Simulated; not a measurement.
# ErS2Tl, PBEsol with spin-orbit coupling: a self-consistent calculation at fixed positions

Program: an electronic-structure code (development build), plane waves with its own PAW datasets. The cell is strained, with displaced atoms. It was generated, and needn't be a real material.

## Input

Lengths are in Å, energies in eV and positions fractional. Keys for the starting density, mixing and convergence are left out.

```yaml
crystal:
  lattice:
    - [2.032812, 3.522227, -0.093466]
    - [-1.980204, 3.491854, -0.041509]
    - [-0.115652, -2.485187, 7.9002]
  atoms:
    - { symbol: Er, position: [0.048549, 0.016197, 0.018408], spin: 3, spin_axis: [-0.01396, -0.30005, 0.95382] }
    - { symbol: S, position: [0.313733, 0.304791, 0.813165] }
    - { symbol: S, position: [0.740113, 0.818559, 0.198522] }
    - { symbol: Tl, position: [0.405434, 0.505147, 0.476542] }
kpoints:
  mp_grid: { grid: [5, 5, 3], shift: [0.0, 0.5, 0.0] }
magnetization:
  noncollinear: true
  spin_orbit: true
scf:
  occupations: { method: fermi_dirac }
hamiltonian:
  pseudopotentials: { kind: paw_fr }
  xc: pbesol
basis:
  ecutwfc: 420
```

## Result

- Free energy: -25092.7787 eV per cell, -6273.1947 eV per atom (its zero depends on the PAW datasets)
- Energy extrapolated to zero smearing: -25092.7256 eV per cell
- Valence electrons: 47
- k-points at the start of the run: 75
- Spin: spinor wavefunctions
- Total spin moment of the cell: about (1.4, -0.5, 2.1) μB

Electrons near each atom are the smooth valence density's integral over a sphere (radii in Å: Er 1.40, S 1.32, Tl 1.40). The spheres may overlap, only waves up to 11 Å⁻¹ are summed, and the values aren't ionic charges. The spin moments are the program's own, under a smooth weight round each atom that overlaps its neighbours', so an atom can show some of a neighbour's spin and they needn't add up to the total.

| Atom | Electrons | Spin moment (x, y, z), μB |
|---|---|---|
| Er 1 | 19.87 | 1.31, -0.48, 1.90 |
| S 2 | 5.22 | 0.03, -0.01, 0.04 |
| S 3 | 5.35 | 0.01, -0.01, 0.02 |
| Tl 4 | 11.14 | 0.00, 0.00, 0.00 |

Long-wave Fourier components of the smooth valence density, as its integral over the cell times exp(-iG·r), in electrons:

| h k l | d, Å | Re | Im |
|---|---|---|---|
| 0 0 1 | 7.849 | 12.5 | -4.11 |
| 0 0 2 | 3.925 | 18.8 | -0.88 |
| 1 1 -1 | 3.486 | 6.75 | -7.13 |
| 1 0 0 | 3.445 | 6.83 | -8.80 |
| 0 1 0 | 3.425 | 7.92 | -1.39 |
| 1 0 -1 | 3.396 | 15.9 | 1.26 |
| 1 1 0 | 3.325 | 15.4 | 1.24 |
| 0 1 -1 | 3.317 | 17.5 | 0.84 |
| 1 1 -2 | 3.063 | 25.4 | -2.88 |
| 0 1 1 | 2.987 | 25.4 | -4.39 |
| 1 0 1 | 2.958 | 22.2 | -2.12 |
| 1 0 -2 | 2.867 | 5.37 | -2.78 |
| 0 1 -2 | 2.785 | 4.57 | 4.82 |
| 1 1 1 | 2.762 | 5.08 | -9.55 |

This state isn't known to be the ground state. An open f shell has many self-consistent states, and a run often ends in a higher one.
